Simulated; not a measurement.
# Au2ThIn, PBE: a self-consistent calculation at fixed positions

Program: an electronic-structure code (development build), plane waves with its own PAW datasets. The cell is a known structure type with other elements put in, then strained and with its atoms displaced. It was generated, and needn't be a real material.

## Input

Lengths are in Å, energies in eV and positions fractional. Keys for the starting density, mixing and convergence are left out.

```yaml
crystal:
  lattice:
    - [-0.033498, 3.488712, 3.530024]
    - [3.575584, -0.069288, 3.565814]
    - [3.571157, 3.520075, -0.064861]
  atoms:
    - { symbol: Au, position: [0.180055, 0.324148, 0.263795] }
    - { symbol: Au, position: [0.773607, 0.82057, 0.698486] }
    - { symbol: Th, position: [0.402496, 0.51036, 0.530114] }
    - { symbol: In, position: [0.919926, 0.02337, 0.081998] }
kpoints:
  mp_grid: { grid: [5, 4, 4], shift: [0.0, 0.0, 0.0] }
magnetization:
  spin_polarized: false
scf:
  occupations: { method: fermi_dirac, width: 0.0833 }
  lower_state_search: "off"
hamiltonian:
  pseudopotentials: { kind: paw }
  xc: pbe
basis:
  ecutwfc: 420
```

## Result

- Free energy: -45131.4393 eV per cell, -11282.8598 eV per atom (its zero depends on the PAW datasets)
- Energy extrapolated to zero smearing: -45131.4211 eV per cell
- Valence electrons: 63
- k-points at the start of the run: 42
- Spin: not polarised

Electrons near each atom are the smooth valence density's integral over a sphere (radii in Å: Au 1.40, Th 1.40, In 1.40). The spheres may overlap, only waves up to 11 Å⁻¹ are summed, and the values aren't ionic charges.

| Atom | Electrons |
|---|---|
| Au 1 | 17.97 |
| Au 2 | 18.07 |
| Th 3 | 8.67 |
| In 4 | 11.56 |

Long-wave Fourier components of the smooth valence density, as its integral over the cell times exp(-iG·r), in electrons:

| h k l | d, Å | Re | Im |
|---|---|---|---|
| 0 1 0 | 4.164 | 2.77 | -0.87 |
| 0 0 1 | 4.157 | -3.86 | -4.20 |
| 1 0 0 | 4.108 | 11.5 | 2.14 |
| 1 1 1 | 4.057 | 1.36 | -3.25 |
| 0 1 1 | 3.590 | -12.9 | 2.01 |
| 1 1 0 | 3.579 | -12.0 | 13.6 |
| 1 0 1 | 3.538 | -12.4 | -4.89 |
| 0 1 -1 | 2.553 | 24.9 | -7.95 |
| 1 0 -1 | 2.545 | 22.4 | 7.68 |
| 1 -1 0 | 2.534 | 22.5 | 16.0 |
| 1 2 1 | 2.524 | 24.0 | -13.0 |
| 1 1 2 | 2.506 | 26.5 | -4.90 |
| 2 1 1 | 2.481 | 25.0 | 3.16 |
| 1 1 -1 | 2.176 | 9.10 | -0.23 |

This state isn't known to be the ground state.
